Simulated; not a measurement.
# ReO6Sr2Zn, PBE: a self-consistent calculation at fixed positions

Program: an electronic-structure code (development build), plane waves with its own PAW datasets. The cell is a slab in vacuum. It was generated, and needn't be a real material.

## Input

Lengths are in Å, energies in eV and positions fractional. Keys for the starting density, mixing and convergence are left out.

```yaml
crystal:
  lattice:
    - [5.885414, 0.0, 0.0]
    - [0.107758, -5.761996, 0.0]
    - [0.0, 0.0, 16.062511]
  atoms:
    - { symbol: Re, position: [0.883659, 0.916149, 0.177378] }
    - { symbol: O, position: [0.37204, 0.425419, 0.071483] }
    - { symbol: O, position: [0.88551, 0.871289, 0.070936] }
    - { symbol: O, position: [0.674365, 0.63754, 0.193973] }
    - { symbol: O, position: [0.157629, 0.657034, 0.182655] }
    - { symbol: O, position: [0.083796, 0.195067, 0.204088] }
    - { symbol: O, position: [0.632944, 0.119928, 0.185149] }
    - { symbol: Sr, position: [0.38919, 0.873184, 0.057968] }
    - { symbol: Sr, position: [0.874203, 0.376213, 0.072107] }
    - { symbol: Zn, position: [0.38483, 0.392564, 0.182181] }
kpoints:
  mp_grid: { grid: [3, 3, 1], shift: [0.0, 0.0, 0.0] }
magnetization:
  spin_polarized: false
scf:
  occupations: { method: fermi_dirac }
  lower_state_search: "off"
hamiltonian:
  pseudopotentials: { kind: paw }
  xc: pbe
basis:
  ecutwfc: 420
```

## Result

- Free energy: -24679.5551 eV per cell, -2467.9555 eV per atom (its zero depends on the PAW datasets)
- Energy extrapolated to zero smearing: -24679.4475 eV per cell
- Valence electrons: 83
- k-points at the start of the run: 5
- Spin: not polarised

Electrons near each atom are the smooth valence density's integral over a sphere (radii in Å: Re 1.40, O 0.95, Sr 1.40, Zn 1.40). The spheres may overlap, only waves up to 11 Å⁻¹ are summed, and the values aren't ionic charges.

| Atom | Electrons |
|---|---|
| Re 1 | 14.29 |
| O 2 | 5.60 |
| O 3 | 5.80 |
| O 4 | 5.53 |
| O 5 | 5.54 |
| O 6 | 5.54 |
| O 7 | 5.67 |
| Sr 8 | 7.94 |
| Sr 9 | 7.98 |
| Zn 10 | 11.77 |

Long-wave Fourier components of the smooth valence density, as its integral over the cell times exp(-iG·r), in electrons:

| h k l | d, Å | Re | Im |
|---|---|---|---|
| 0 0 1 | 16.062 | 48.1 | -59.1 |
| 0 0 2 | 8.031 | -14.0 | -56.4 |
| 1 0 0 | 5.884 | 2.55 | 2.81 |
| 0 1 0 | 5.762 | -0.06 | 0.93 |
| 1 0 1 | 5.525 | 3.27 | -1.70 |
| 1 0 -1 | 5.525 | -2.26 | 4.02 |
| 0 1 1 | 5.424 | -0.89 | 1.80 |
| 0 1 -1 | 5.424 | 0.20 | 1.91 |
| 0 0 3 | 5.354 | -33.9 | -9.56 |
| 1 0 2 | 4.747 | 0.11 | -3.82 |
| 1 0 -2 | 4.747 | -5.18 | 0.08 |
| 0 1 2 | 4.682 | 0.38 | 3.35 |
| 0 1 -2 | 4.682 | -1.43 | 2.30 |
| 1 1 0 | 4.156 | 5.36 | 17.2 |

This state isn't known to be the ground state.
